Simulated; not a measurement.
# Ir, r2SCAN: a self-consistent calculation at fixed positions

Program: an electronic-structure code (development build), plane waves with its own PAW datasets. The cell matches entry 9008470 of the Crystallography Open Database, at 0.963 times its volume per atom.

## Input

Lengths are in Å, energies in eV and positions fractional. Keys for the starting density, mixing and convergence are left out.

```yaml
crystal:
  lattice:
    - [0.0, 1.89553052, 1.89553052]
    - [1.89553052, 0.0, 1.89553052]
    - [1.89553052, 1.89553052, 0.0]
  atoms:
    - { symbol: Ir, position: [0.0, 0.0, 0.0] }
kpoints:
  mp_grid: { grid: [8, 8, 8], shift: [0.0, 0.0, 0.0] }
magnetization:
  spin_polarized: false
scf:
  occupations: { method: fermi_dirac }
  lower_state_search: "off"
hamiltonian:
  pseudopotentials: { kind: paw }
  xc: r2scan
basis:
  ecutwfc: 500
```

## Result

- Free energy: -11948.6379 eV per cell, -11948.6379 eV per atom (its zero depends on the PAW datasets)
- Energy extrapolated to zero smearing: -11948.6159 eV per cell
- Valence electrons: 17
- k-points at the start of the run: 29
- Spin: not polarised

Electrons near each atom are the smooth valence density's integral over a sphere (radii in Å: Ir 1.40). The spheres may overlap, only waves up to 11 Å⁻¹ are summed, and the values aren't ionic charges.

| Atom | Electrons |
|---|---|
| Ir 1 | 16.36 |

Long-wave Fourier components of the smooth valence density, as its integral over the cell times exp(-iG·r), in electrons:

| h k l | d, Å | Re | Im |
|---|---|---|---|
| 0 0 1 | 2.189 | 6.61 | 0.00 |
| 0 1 0 | 2.189 | 6.61 | 0.00 |
| 1 0 0 | 2.189 | 6.61 | 0.00 |
| 1 1 1 | 2.189 | 6.61 | 0.00 |
| 0 1 1 | 1.895 | 5.13 | 0.00 |
| 1 0 1 | 1.895 | 5.13 | 0.00 |
| 1 1 0 | 1.895 | 5.13 | 0.00 |
| 1 2 1 | 1.340 | 1.98 | 0.00 |
| 2 1 1 | 1.340 | 1.98 | 0.00 |
| 0 1 -1 | 1.340 | 1.98 | 0.00 |
| 1 0 -1 | 1.340 | 1.98 | 0.00 |
| 1 1 2 | 1.340 | 1.98 | 0.00 |
| 1 -1 0 | 1.340 | 1.98 | 0.00 |
| 0 1 2 | 1.143 | 0.94 | 0.00 |

This state isn't known to be the ground state.
